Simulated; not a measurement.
# B4Tb2Co2, PBE: a self-consistent calculation at fixed positions

Program: an electronic-structure code (development build), plane waves with its own PAW datasets. The cell is a known structure type with other elements put in, then strained and with its atoms displaced. It was generated, and needn't be a real material.

## Input

Lengths are in Å, energies in eV and positions fractional. Keys for the starting density, mixing and convergence are left out.

```yaml
crystal:
  lattice:
    - [3.573253, 0.073929, 9.7e-05]
    - [1.63769, -7.50019, -0.101214]
    - [-9.5e-05, -0.049406, -3.618039]
  atoms:
    - { symbol: B, position: [0.288944, 0.486446, 0.260673] }
    - { symbol: B, position: [0.744735, 0.530375, 0.740484] }
    - { symbol: Tb, position: [0.134023, 0.763635, 0.743714] }
    - { symbol: Tb, position: [0.872442, 0.223556, 0.277798] }
    - { symbol: B, position: [0.436618, 0.107896, 0.762844] }
    - { symbol: B, position: [0.556847, 0.894898, 0.249581] }
    - { symbol: Co, position: [0.643915, 0.642427, 0.262051] }
    - { symbol: Co, position: [0.304859, 0.371855, 0.786654] }
kpoints:
  mp_grid: { grid: [5, 3, 5], shift: [0.0, 0.5, 0.0] }
magnetization:
  spin_polarized: false
scf:
  occupations: { method: fermi_dirac }
  lower_state_search: "off"
hamiltonian:
  pseudopotentials: { kind: paw }
  xc: pbe
basis:
  ecutwfc: 420
```

## Result

- Free energy: -30753.2144 eV per cell, -3844.1518 eV per atom (its zero depends on the PAW datasets)
- Energy extrapolated to zero smearing: -30752.4820 eV per cell
- Valence electrons: 84
- k-points at the start of the run: 38
- Spin: not polarised

Electrons near each atom are the smooth valence density's integral over a sphere (radii in Å: B 1.15, Tb 1.40, Co 1.39). The spheres may overlap, only waves up to 11 Å⁻¹ are summed, and the values aren't ionic charges.

| Atom | Electrons |
|---|---|
| B 1 | 3.06 |
| B 2 | 2.99 |
| Tb 3 | 17.17 |
| Tb 4 | 17.06 |
| B 5 | 2.58 |
| B 6 | 2.65 |
| Co 7 | 17.79 |
| Co 8 | 17.53 |

Long-wave Fourier components of the smooth valence density, as its integral over the cell times exp(-iG·r), in electrons:

| h k l | d, Å | Re | Im |
|---|---|---|---|
| 0 1 0 | 7.530 | -18.0 | 1.38 |
| 0 2 0 | 3.765 | -25.6 | -2.21 |
| 0 0 1 | 3.617 | -0.81 | -0.11 |
| 1 0 0 | 3.507 | 1.06 | -2.51 |
| 1 1 0 | 3.444 | 8.67 | -0.66 |
| 0 1 1 | 3.296 | -5.02 | -3.06 |
| 0 1 -1 | 3.227 | 1.79 | 0.22 |
| 1 -1 0 | 2.967 | 8.73 | 5.88 |
| 1 2 0 | 2.856 | 11.2 | 0.93 |
| 0 2 1 | 2.644 | -23.1 | 5.48 |
| 0 2 -1 | 2.574 | 26.9 | 2.55 |
| 1 0 -1 | 2.525 | -34.4 | -7.51 |
| 1 0 1 | 2.511 | 30.6 | -0.77 |
| 0 3 0 | 2.510 | 8.91 | -3.12 |

This state isn't known to be the ground state.
